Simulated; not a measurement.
# CsFe2Sb3, a composed functional: a self-consistent calculation at fixed positions

Program: an electronic-structure code (development build), plane waves with its own PAW datasets. The cell is a crystal's, with a point defect. It was generated, and needn't be a real material.

## Input

Lengths are in Å, energies in eV and positions fractional. Keys for the starting density, mixing and convergence are left out.

```yaml
crystal:
  lattice:
    - [0.019166, 4.258967, 0.004149]
    - [4.307092, 0.019166, -0.01596]
    - [2.192197, 2.13151, -7.790769]
  atoms:
    - { symbol: Cs, position: [0.994983, 0.947939, 0.023956] }
    - { symbol: Fe, position: [0.731171, 0.246202, 0.528247], spin: 4.0 }
    - { symbol: Fe, position: [0.271882, 0.798756, 0.499127], spin: -4.0 }
    - { symbol: Sb, position: [0.367078, 0.39243, 0.289637] }
    - { symbol: Sb, position: [0.609375, 0.642283, 0.760133] }
    - { symbol: Sb, position: [0.240736, 0.278099, 0.596477] }
kpoints:
  mp_grid: { grid: [5, 4, 3], shift: [0, 0, 0] }
magnetization:
  spin_polarized: true
scf:
  occupations: { method: fermi_dirac }
hamiltonian:
  pseudopotentials: { kind: paw }
  xc:
    exchange: pbe
    correlation: pbe
    exx: { coeff: 0.133, omega: 0.211 }
basis:
  ecutwfc: 420
```

## Result

- Free energy: -34086.8970 eV per cell, -5681.1495 eV per atom (its zero depends on the PAW datasets)
- Energy extrapolated to zero smearing: -34086.8576 eV per cell
- Valence electrons: 86
- k-points at the start of the run: 31
- Spin: collinear
- Total spin moment of the cell: about -4.4 μB

Electrons near each atom are the smooth valence density's integral over a sphere (radii in Å: Cs 1.40, Fe 1.40, Sb 1.40). The spheres may overlap, only waves up to 11 Å⁻¹ are summed, and the values aren't ionic charges. The spin moments are the program's own, from other spheres that don't overlap.

| Atom | Electrons | Spin moment, μB |
|---|---|---|
| Cs 1 | 6.74 | -0.02 |
| Fe 2 | 16.29 | -2.01 |
| Fe 3 | 16.03 | -2.28 |
| Sb 4 | 13.41 | 0.01 |
| Sb 5 | 13.11 | 0.04 |
| Sb 6 | 14.30 | 0.02 |

Long-wave Fourier components of the smooth valence density, as its integral over the cell times exp(-iG·r), in electrons:

| h k l | d, Å | Re | Im |
|---|---|---|---|
| 0 0 1 | 7.785 | -36.4 | 9.60 |
| 0 1 1 | 4.159 | -2.98 | 12.9 |
| 0 1 0 | 4.143 | -8.61 | -8.23 |
| 1 0 0 | 4.110 | -13.9 | -11.9 |
| 1 0 1 | 4.106 | -2.16 | 9.80 |
| 0 0 2 | 3.892 | 13.1 | -9.23 |
| 0 1 2 | 3.326 | 8.13 | -8.02 |
| 0 1 -1 | 3.302 | 7.66 | 11.4 |
| 1 0 -1 | 3.295 | 16.8 | 11.8 |
| 1 0 2 | 3.289 | 11.5 | -8.75 |
| 1 1 1 | 3.042 | 5.22 | -3.46 |
| 1 -1 0 | 3.015 | 6.31 | 1.42 |
| 1 1 2 | 2.837 | 18.2 | 2.57 |
| 1 1 0 | 2.830 | 15.5 | -1.13 |

This state isn't known to be the ground state.
